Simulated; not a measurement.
# Li2PdO2, PBE: a self-consistent calculation at fixed positions

Program: an electronic-structure code (development build), plane waves with its own PAW datasets. The cell is a known structure type with other elements put in, at an estimated volume. It was generated, and needn't be a real material.

## Input

Lengths are in Å, energies in eV and positions fractional. Keys for the starting density, mixing and convergence are left out.

```yaml
crystal:
  lattice:
    - [0.0, 2.87248227, 0.0]
    - [3.67014832, 0.0, 0.0]
    - [1.83507366, 1.43624163, -4.70880214]
  atoms:
    - { symbol: Li, position: [0.2869, 0.7869, 0.4262] }
    - { symbol: Li, position: [0.7131, 0.2131, 0.5738] }
    - { symbol: Pd, position: [0.0, 0.5, 0.0] }
    - { symbol: O, position: [0.3577, 0.3577, 0.2846] }
    - { symbol: O, position: [0.6423, 0.6423, 0.7154] }
kpoints:
  mp_grid: { grid: [7, 5, 4], shift: [0.5, 0.5, 0.0] }
magnetization:
  spin_polarized: false
scf:
  occupations: { method: fermi_dirac }
  lower_state_search: "off"
hamiltonian:
  pseudopotentials: { kind: paw }
  xc: pbe
basis:
  ecutwfc: 420
```

## Result

- Free energy: -8518.6115 eV per cell, -1703.7223 eV per atom (its zero depends on the PAW datasets)
- Energy extrapolated to zero smearing: -8518.6115 eV per cell
- Valence electrons: 36
- k-points at the start of the run: 71
- Spin: not polarised

Electrons near each atom are the smooth valence density's integral over a sphere (radii in Å: Li 1.40, Pd 1.40, O 0.95). The spheres may overlap, only waves up to 11 Å⁻¹ are summed, and the values aren't ionic charges.

| Atom | Electrons |
|---|---|
| Li 1 | 3.79 |
| Li 2 | 3.79 |
| Pd 3 | 17.94 |
| O 4 | 5.78 |
| O 5 | 5.78 |

Long-wave Fourier components of the smooth valence density, as its integral over the cell times exp(-iG·r), in electrons:

| h k l | d, Å | Re | Im |
|---|---|---|---|
| 0 0 1 | 4.709 | 8.31 | 0.00 |
| 0 1 1 | 3.420 | -17.7 | 0.00 |
| 0 1 0 | 3.420 | -17.7 | 0.00 |
| 1 0 0 | 2.748 | 4.73 | 0.00 |
| 1 0 1 | 2.748 | 4.73 | 0.00 |
| 0 1 2 | 2.386 | -4.67 | 0.00 |
| 0 1 -1 | 2.386 | -4.67 | 0.00 |
| 0 0 2 | 2.354 | 4.67 | 0.00 |
| 1 -1 0 | 2.262 | -4.95 | 0.00 |
| 1 1 1 | 2.262 | -4.95 | 0.00 |
| 1 0 2 | 2.119 | 16.2 | 0.00 |
| 1 0 -1 | 2.119 | 16.2 | 0.00 |
| 1 1 0 | 2.039 | -6.31 | 0.00 |
| 1 1 2 | 2.039 | -6.31 | 0.00 |

This state isn't known to be the ground state.
